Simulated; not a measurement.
# La2Ir4Si4, LDA: a self-consistent calculation at fixed positions

Program: an electronic-structure code (development build), plane waves with its own PAW datasets. The cell is a known structure type with other elements put in, then strained and with its atoms displaced. It was generated, and needn't be a real material.

## Input

Lengths are in Å, energies in eV and positions fractional. Keys for the starting density, mixing and convergence are left out.

```yaml
crystal:
  lattice:
    - [4.300103, 0.041311, -0.018879]
    - [0.041311, 4.28948, -0.102101]
    - [-0.045311, -0.245058, 10.194778]
  atoms:
    - { symbol: La, position: [0.230664, 0.253113, 0.755035] }
    - { symbol: La, position: [0.72839, 0.812141, 0.238855] }
    - { symbol: Ir, position: [0.247684, 0.283955, 0.365665] }
    - { symbol: Ir, position: [0.768665, 0.734013, 0.629801] }
    - { symbol: Si, position: [0.723417, 0.229781, 0.493591] }
    - { symbol: Si, position: [0.293123, 0.728854, 0.508966] }
    - { symbol: Si, position: [0.211971, 0.177065, 0.138] }
    - { symbol: Si, position: [0.668079, 0.804479, 0.860039] }
    - { symbol: Ir, position: [0.768839, 0.185038, 0.006349] }
    - { symbol: Ir, position: [0.269979, 0.68668, 0.003614] }
kpoints:
  mp_grid: { grid: [4, 4, 2], shift: [0.5, 0.5, 0.0] }
magnetization:
  spin_polarized: false
scf:
  occupations: { method: fermi_dirac }
  lower_state_search: "off"
hamiltonian:
  pseudopotentials: { kind: paw }
  xc: lda
basis:
  ecutwfc: 420
```

## Result

- Free energy: -61247.7450 eV per cell, -6124.7745 eV per atom (its zero depends on the PAW datasets)
- Energy extrapolated to zero smearing: -61247.6549 eV per cell
- Valence electrons: 106
- k-points at the start of the run: 16
- Spin: not polarised

Electrons near each atom are the smooth valence density's integral over a sphere (radii in Å: La 1.40, Ir 1.40, Si 1.40). The spheres may overlap, only waves up to 11 Å⁻¹ are summed, and the values aren't ionic charges.

| Atom | Electrons |
|---|---|
| La 1 | 8.25 |
| La 2 | 8.31 |
| Ir 3 | 16.21 |
| Ir 4 | 16.20 |
| Si 5 | 3.48 |
| Si 6 | 3.60 |
| Si 7 | 3.93 |
| Si 8 | 3.99 |
| Ir 9 | 16.16 |
| Ir 10 | 16.01 |

Long-wave Fourier components of the smooth valence density, as its integral over the cell times exp(-iG·r), in electrons:

| h k l | d, Å | Re | Im |
|---|---|---|---|
| 0 0 1 | 10.186 | 8.96 | -1.23 |
| 0 0 2 | 5.093 | 14.8 | -2.49 |
| 1 0 0 | 4.299 | 0.02 | -0.23 |
| 0 1 0 | 4.285 | 0.11 | -0.08 |
| 0 1 -1 | 4.019 | 13.8 | 1.55 |
| 1 0 -1 | 3.973 | 8.18 | -1.48 |
| 1 0 1 | 3.950 | -9.62 | 1.18 |
| 0 1 1 | 3.884 | -5.91 | -1.65 |
| 0 0 3 | 3.395 | 33.0 | -1.36 |
| 0 1 -2 | 3.359 | -21.5 | 2.80 |
| 1 0 -2 | 3.299 | -20.9 | 2.71 |
| 1 0 2 | 3.272 | 19.5 | -1.30 |
| 0 1 2 | 3.204 | 18.0 | -0.73 |
| 1 1 0 | 3.064 | -8.47 | 7.71 |

This state isn't known to be the ground state.
